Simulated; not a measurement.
# S8Pd2P2K2, r2SCAN: a self-consistent calculation at fixed positions

Program: an electronic-structure code (development build), plane waves with its own PAW datasets. The cell is disordered. It was generated, and needn't be a real material.

## Input

Lengths are in Å, energies in eV and positions fractional. Keys for the starting density, mixing and convergence are left out.

```yaml
crystal:
  lattice:
    - [7.848159, 0.162789, -0.272146]
    - [-0.04359, 8.913783, 0.450919]
    - [-1.466009, 0.500945, 6.005324]
  atoms:
    - { symbol: S, position: [0.687144, 0.376355, 0.612973] }
    - { symbol: S, position: [0.850034, 0.08279, 0.740205] }
    - { symbol: S, position: [0.990928, 0.838333, 0.074349] }
    - { symbol: S, position: [0.49262, 0.164563, 0.793456] }
    - { symbol: S, position: [0.825945, 0.616141, 0.829428] }
    - { symbol: S, position: [0.18702, 0.586513, 0.030976] }
    - { symbol: S, position: [0.624485, 0.867669, 0.853232] }
    - { symbol: S, position: [0.322012, 0.395558, 0.434118] }
    - { symbol: Pd, position: [0.142216, 0.304384, 0.800307] }
    - { symbol: Pd, position: [0.584997, 0.59892, 0.182819] }
    - { symbol: P, position: [0.28428, 0.664091, 0.630349] }
    - { symbol: P, position: [0.843612, 0.80672, 0.440825] }
    - { symbol: K, position: [0.407915, 0.006042, 0.293539] }
    - { symbol: K, position: [0.878245, 0.258902, 0.216686] }
kpoints:
  mp_grid: { grid: [3, 2, 3], shift: [0.0, 0.0, 0.5] }
magnetization:
  spin_polarized: false
scf:
  occupations: { method: fermi_dirac, width: 0.0544 }
  lower_state_search: "off"
hamiltonian:
  pseudopotentials: { kind: paw }
  xc: r2scan
basis:
  ecutwfc: 500
```

## Result

- Free energy: -25810.4441 eV per cell, -1843.6032 eV per atom (its zero depends on the PAW datasets)
- Energy extrapolated to zero smearing: -25810.3905 eV per cell
- Valence electrons: 112
- k-points at the start of the run: 10
- Spin: not polarised

Electrons near each atom are the smooth valence density's integral over a sphere (radii in Å: S 1.32, Pd 1.40, P 1.39, K 1.40). The spheres may overlap, only waves up to 11 Å⁻¹ are summed, and the values aren't ionic charges.

| Atom | Electrons |
|---|---|
| S 1 | 4.89 |
| S 2 | 4.92 |
| S 3 | 4.91 |
| S 4 | 4.95 |
| S 5 | 4.88 |
| S 6 | 4.89 |
| S 7 | 4.89 |
| S 8 | 4.90 |
| Pd 9 | 16.85 |
| Pd 10 | 16.83 |
| P 11 | 3.68 |
| P 12 | 3.73 |
| K 13 | 7.78 |
| K 14 | 7.79 |

Long-wave Fourier components of the smooth valence density, as its integral over the cell times exp(-iG·r), in electrons:

| h k l | d, Å | Re | Im |
|---|---|---|---|
| 0 1 0 | 8.837 | -15.4 | -6.12 |
| 1 0 0 | 7.557 | -3.94 | 4.02 |
| 0 0 1 | 5.916 | 12.1 | 3.50 |
| 1 1 0 | 5.895 | -9.90 | -9.05 |
| 1 -1 0 | 5.603 | 14.6 | 14.5 |
| 1 0 -1 | 5.431 | -3.10 | -14.3 |
| 0 1 1 | 5.268 | 14.0 | 9.11 |
| 1 -1 -1 | 4.828 | 14.5 | 7.94 |
| 0 1 -1 | 4.627 | -21.1 | 2.38 |
| 1 1 -1 | 4.450 | 9.40 | 12.4 |
| 0 2 0 | 4.418 | -8.89 | -4.09 |
| 1 0 1 | 4.143 | 13.1 | 16.0 |
| 1 1 1 | 3.947 | -17.3 | -21.9 |
| 1 2 0 | 3.903 | -10.0 | 17.1 |

This state isn't known to be the ground state.
